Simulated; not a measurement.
# Ge2NdNi2, a composed functional: a self-consistent calculation at fixed positions

Program: an electronic-structure code (development build), plane waves with its own PAW datasets. The cell is a known structure type with other elements put in, at an estimated volume. It was generated, and needn't be a real material.

## Input

Lengths are in Å, energies in eV and positions fractional. Keys for the starting density, mixing and convergence are left out.

```yaml
crystal:
  lattice:
    - [0.0, 3.997777, 0.0]
    - [3.997777, 0.0, 0.0]
    - [1.998889, 1.998889, -4.609777]
  atoms:
    - { symbol: Ge, position: [0.375, 0.375, 0.25] }
    - { symbol: Ge, position: [0.625, 0.625, 0.75] }
    - { symbol: Nd, position: [0.0, 0.0, 0.0] }
    - { symbol: Ni, position: [0.75, 0.25, 0.5] }
    - { symbol: Ni, position: [0.25, 0.75, 0.5] }
kpoints:
  mp_grid: { grid: [5, 5, 4], shift: [0.5, 0.5, 0.5] }
magnetization:
  spin_polarized: false
scf:
  occupations: { method: fermi_dirac, width: 0.0993 }
  lower_state_search: "off"
hamiltonian:
  pseudopotentials: { kind: paw }
  xc: { exchange: { slater: 0.39, b88: 0.61 }, correlation: pbesol }
basis:
  ecutwfc: 420
```

## Result

- Free energy: -27409.7805 eV per cell, -5481.9561 eV per atom (its zero depends on the PAW datasets)
- Energy extrapolated to zero smearing: -27409.4952 eV per cell
- Valence electrons: 78
- k-points at the start of the run: 30
- Spin: not polarised

Electrons near each atom are the smooth valence density's integral over a sphere (radii in Å: Ge 1.40, Nd 1.40, Ni 1.38). The spheres may overlap, only waves up to 11 Å⁻¹ are summed, and the values aren't ionic charges.

| Atom | Electrons |
|---|---|
| Ge 1 | 13.59 |
| Ge 2 | 13.59 |
| Nd 3 | 11.69 |
| Ni 4 | 18.04 |
| Ni 5 | 18.04 |

Long-wave Fourier components of the smooth valence density, as its integral over the cell times exp(-iG·r), in electrons:

| h k l | d, Å | Re | Im |
|---|---|---|---|
| 0 0 1 | 4.610 | -21.9 | 0.00 |
| 0 1 0 | 3.668 | -7.03 | 0.00 |
| 1 0 0 | 3.668 | -7.03 | 0.00 |
| 0 1 1 | 3.668 | -7.03 | 0.00 |
| 1 0 1 | 3.668 | -7.03 | 0.00 |
| 1 1 1 | 2.827 | -1.81 | 0.00 |
| 1 -1 0 | 2.827 | -1.81 | 0.00 |
| 0 1 -1 | 2.437 | 16.7 | 0.00 |
| 1 0 -1 | 2.437 | 16.7 | 0.00 |
| 0 1 2 | 2.437 | 16.7 | 0.00 |
| 1 0 2 | 2.437 | 16.7 | 0.00 |
| 1 1 0 | 2.410 | 28.7 | 0.00 |
| 1 1 2 | 2.410 | 28.7 | 0.00 |
| 1 -1 1 | 2.410 | 28.7 | 0.00 |

This state isn't known to be the ground state.
